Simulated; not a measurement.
# La2InMgO6, r2SCAN: a self-consistent calculation at fixed positions

Program: an electronic-structure code (development build), plane waves with its own PAW datasets. The cell is a known structure type with other elements put in, at an estimated volume. It was generated, and needn't be a real material.

## Input

Lengths are in Å, energies in eV and positions fractional. Keys for the starting density, mixing and convergence are left out.

```yaml
crystal:
  lattice:
    - [2.829988, 1.633893, 4.562039]
    - [-2.829988, 1.633893, 4.562039]
    - [0.0, -3.267786, 4.562039]
  atoms:
    - { symbol: La, position: [0.752, 0.752, 0.752] }
    - { symbol: In, position: [0.503, 0.503, 0.503] }
    - { symbol: Mg, position: [0.0, 0.0, 0.0] }
    - { symbol: O, position: [0.69, 0.255, 0.789] }
    - { symbol: O, position: [0.789, 0.69, 0.255] }
    - { symbol: O, position: [0.255, 0.789, 0.69] }
    - { symbol: O, position: [0.208, 0.324, 0.735] }
    - { symbol: O, position: [0.735, 0.208, 0.324] }
    - { symbol: O, position: [0.324, 0.735, 0.208] }
    - { symbol: La, position: [0.248, 0.248, 0.248] }
kpoints:
  mp_grid: { grid: [4, 4, 4], shift: [0.5, 0.5, 0.5] }
magnetization:
  spin_polarized: false
scf:
  occupations: { method: fermi_dirac }
  lower_state_search: "off"
hamiltonian:
  pseudopotentials: { kind: paw }
  xc: r2scan
basis:
  ecutwfc: 500
```

## Result

- Free energy: -23488.5364 eV per cell, -2348.8536 eV per atom (its zero depends on the PAW datasets)
- Energy extrapolated to zero smearing: -23488.4530 eV per cell
- Valence electrons: 81
- k-points at the start of the run: 12
- Spin: not polarised

Electrons near each atom are the smooth valence density's integral over a sphere (radii in Å: La 1.40, In 1.40, Mg 1.40, O 0.95). The spheres may overlap, only waves up to 11 Å⁻¹ are summed, and the values aren't ionic charges.

| Atom | Electrons |
|---|---|
| La 1 | 8.09 |
| In 2 | 13.26 |
| Mg 3 | 9.53 |
| O 4 | 5.78 |
| O 5 | 5.78 |
| O 6 | 5.78 |
| O 7 | 5.77 |
| O 8 | 5.77 |
| O 9 | 5.77 |
| La 10 | 8.06 |

Long-wave Fourier components of the smooth valence density, as its integral over the cell times exp(-iG·r), in electrons:

| h k l | d, Å | Re | Im |
|---|---|---|---|
| 0 0 1 | 4.615 | -3.79 | 0.40 |
| 0 1 0 | 4.615 | -3.79 | 0.40 |
| 1 0 0 | 4.615 | -3.79 | 0.40 |
| 1 1 1 | 4.562 | -5.42 | 0.55 |
| 0 1 1 | 3.985 | 14.8 | 0.30 |
| 1 0 1 | 3.985 | 14.8 | 0.30 |
| 1 1 0 | 3.985 | 14.8 | 0.30 |
| 0 1 -1 | 2.830 | 11.7 | 0.76 |
| 1 0 -1 | 2.830 | 11.7 | -0.76 |
| 1 -1 0 | 2.830 | 11.7 | 0.76 |
| 1 1 2 | 2.806 | 13.6 | 0.01 |
| 1 2 1 | 2.806 | 13.6 | 0.01 |
| 2 1 1 | 2.806 | 13.6 | 0.01 |
| 1 -1 1 | 2.413 | 1.35 | -0.53 |

This state isn't known to be the ground state.
